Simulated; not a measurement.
# Nb4Co4Be4, PBE: a self-consistent calculation at fixed positions

Program: an electronic-structure code (development build), plane waves with its own PAW datasets. The cell is a known structure type with other elements put in, then strained and with its atoms displaced. It was generated, and needn't be a real material.

## Input

Lengths are in Å, energies in eV and positions fractional. Keys for the starting density, mixing and convergence are left out.

```yaml
crystal:
  lattice:
    - [5.847865, -0.043047, -0.00198]
    - [-0.025608, 3.42933, -0.066349]
    - [-0.002262, -0.127435, 6.546439]
  atoms:
    - { symbol: Nb, position: [0.037566, 0.231382, 0.67571] }
    - { symbol: Nb, position: [0.486192, 0.749232, 0.175432] }
    - { symbol: Nb, position: [0.531474, 0.270188, 0.830449] }
    - { symbol: Nb, position: [0.967297, 0.745427, 0.324826] }
    - { symbol: Co, position: [0.12784, 0.223789, 0.057536] }
    - { symbol: Co, position: [0.351435, 0.745091, 0.568297] }
    - { symbol: Co, position: [0.655896, 0.288011, 0.431257] }
    - { symbol: Co, position: [0.849268, 0.744807, 0.934174] }
    - { symbol: Be, position: [0.274036, 0.246503, 0.371993] }
    - { symbol: Be, position: [0.22894, 0.754216, 0.881946] }
    - { symbol: Be, position: [0.775411, 0.260613, 0.116943] }
    - { symbol: Be, position: [0.733912, 0.760142, 0.624998] }
kpoints:
  mp_grid: { grid: [3, 5, 3], shift: [0.0, 0.5, 0.5] }
magnetization:
  spin_polarized: false
scf:
  occupations: { method: fermi_dirac }
  lower_state_search: "off"
hamiltonian:
  pseudopotentials: { kind: paw }
  xc: pbe
basis:
  ecutwfc: 420
```

## Result

- Free energy: -39086.1488 eV per cell, -3257.1791 eV per atom (its zero depends on the PAW datasets)
- Energy extrapolated to zero smearing: -39085.9636 eV per cell
- Valence electrons: 128
- k-points at the start of the run: 23
- Spin: not polarised

Electrons near each atom are the smooth valence density's integral over a sphere (radii in Å: Nb 1.40, Co 1.39, Be 1.31). The spheres may overlap, only waves up to 11 Å⁻¹ are summed, and the values aren't ionic charges.

| Atom | Electrons |
|---|---|
| Nb 1 | 11.72 |
| Nb 2 | 11.69 |
| Nb 3 | 11.70 |
| Nb 4 | 11.73 |
| Co 5 | 17.36 |
| Co 6 | 17.29 |
| Co 7 | 17.37 |
| Co 8 | 17.46 |
| Be 9 | 2.80 |
| Be 10 | 2.97 |
| Be 11 | 3.16 |
| Be 12 | 2.95 |

Long-wave Fourier components of the smooth valence density, as its integral over the cell times exp(-iG·r), in electrons:

| h k l | d, Å | Re | Im |
|---|---|---|---|
| 0 0 1 | 6.543 | 1.04 | 0.53 |
| 1 0 0 | 5.847 | 1.75 | 2.73 |
| 1 0 -1 | 4.362 | 13.5 | 1.41 |
| 1 0 1 | 4.357 | 18.9 | 1.22 |
| 0 1 0 | 3.427 | -2.14 | 0.67 |
| 0 0 2 | 3.271 | 18.9 | 1.35 |
| 0 1 -1 | 3.086 | 1.30 | -1.15 |
| 0 1 1 | 2.989 | 6.09 | -0.27 |
| 1 -1 0 | 2.976 | 4.49 | -2.42 |
| 1 1 0 | 2.938 | 4.62 | -6.40 |
| 2 0 0 | 2.924 | 9.19 | -1.94 |
| 1 0 -2 | 2.856 | 31.6 | 0.32 |
| 1 0 2 | 2.854 | -28.1 | -0.12 |
| 1 -1 1 | 2.743 | 29.3 | 1.67 |

This state isn't known to be the ground state.
